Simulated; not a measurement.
# Ge4Rh4Lu4, a composed functional: a self-consistent calculation at fixed positions

Program: an electronic-structure code (development build), plane waves with its own PAW datasets. The cell is disordered. It was generated, and needn't be a real material.

## Input

Lengths are in Å, energies in eV and positions fractional. Keys for the starting density, mixing and convergence are left out.

```yaml
crystal:
  lattice:
    - [6.701475, 0.124667, 0.877651]
    - [-0.986852, 5.301298, -0.521383]
    - [-0.698233, 0.380487, 6.154432]
  atoms:
    - { symbol: Ge, position: [0.963013, 0.535784, 0.278119] }
    - { symbol: Ge, position: [0.179511, 0.746021, 0.722461] }
    - { symbol: Ge, position: [0.7264, 0.289566, 0.487293] }
    - { symbol: Ge, position: [0.520427, 0.070527, 0.78053] }
    - { symbol: Rh, position: [0.500391, 0.565687, 0.613238] }
    - { symbol: Rh, position: [0.547199, 0.215913, 0.154401] }
    - { symbol: Rh, position: [0.821715, 0.902714, 0.598704] }
    - { symbol: Rh, position: [0.324294, 0.673614, 0.275317] }
    - { symbol: Lu, position: [0.231489, 0.14008, 0.457098] }
    - { symbol: Lu, position: [0.823527, 0.497418, 0.873197] }
    - { symbol: Lu, position: [0.880153, 0.977368, 0.150946] }
    - { symbol: Lu, position: [0.226663, 0.326722, 0.925428] }
kpoints:
  mp_grid: { grid: [3, 4, 3], shift: [0.0, 0.5, 0.0] }
magnetization:
  spin_polarized: false
scf:
  occupations: { method: fermi_dirac, width: 0.0185 }
  lower_state_search: "off"
hamiltonian:
  pseudopotentials: { kind: paw }
  xc: { exchange: pbe, correlation: pbe }
basis:
  ecutwfc: 420
```

## Result

- Free energy: -101722.3776 eV per cell, -8476.8648 eV per atom (its zero depends on the PAW datasets)
- Energy extrapolated to zero smearing: -101722.3737 eV per cell
- Valence electrons: 224
- k-points at the start of the run: 18
- Spin: not polarised

Electrons near each atom are the smooth valence density's integral over a sphere (radii in Å: Ge 1.40, Rh 1.40, Lu 1.40). The spheres may overlap, only waves up to 11 Å⁻¹ are summed, and the values aren't ionic charges.

| Atom | Electrons |
|---|---|
| Ge 1 | 13.31 |
| Ge 2 | 13.14 |
| Ge 3 | 13.63 |
| Ge 4 | 13.24 |
| Rh 5 | 16.46 |
| Rh 6 | 16.46 |
| Rh 7 | 16.39 |
| Rh 8 | 16.18 |
| Lu 9 | 23.09 |
| Lu 10 | 23.21 |
| Lu 11 | 23.06 |
| Lu 12 | 23.17 |

Long-wave Fourier components of the smooth valence density, as the integral over the cell of the density times exp(-iG·r), in electrons:

| h k l | d, Å | Re | Im |
|---|---|---|---|
| 1 0 0 | 6.655 | 5.73 | 1.10 |
| 0 0 1 | 6.204 | -4.98 | 4.55 |
| 0 1 0 | 5.333 | -5.78 | -22.5 |
| 1 0 1 | 4.574 | 9.80 | -3.91 |
| 1 -1 0 | 4.570 | 8.51 | -12.3 |
| 1 0 -1 | 4.502 | 12.9 | 17.8 |
| 0 1 -1 | 4.069 | -8.24 | 3.90 |
| 0 1 1 | 4.021 | -18.6 | -26.2 |
| 1 1 0 | 3.847 | -4.11 | 20.1 |
| 1 -1 1 | 3.717 | 2.71 | 3.56 |
| 1 -1 -1 | 3.643 | -17.2 | 2.98 |
| 2 0 0 | 3.327 | -35.0 | 26.2 |
| 1 1 1 | 3.270 | -8.44 | 1.04 |
| 1 1 -1 | 3.268 | -34.2 | 32.2 |

This state isn't known to be the ground state.
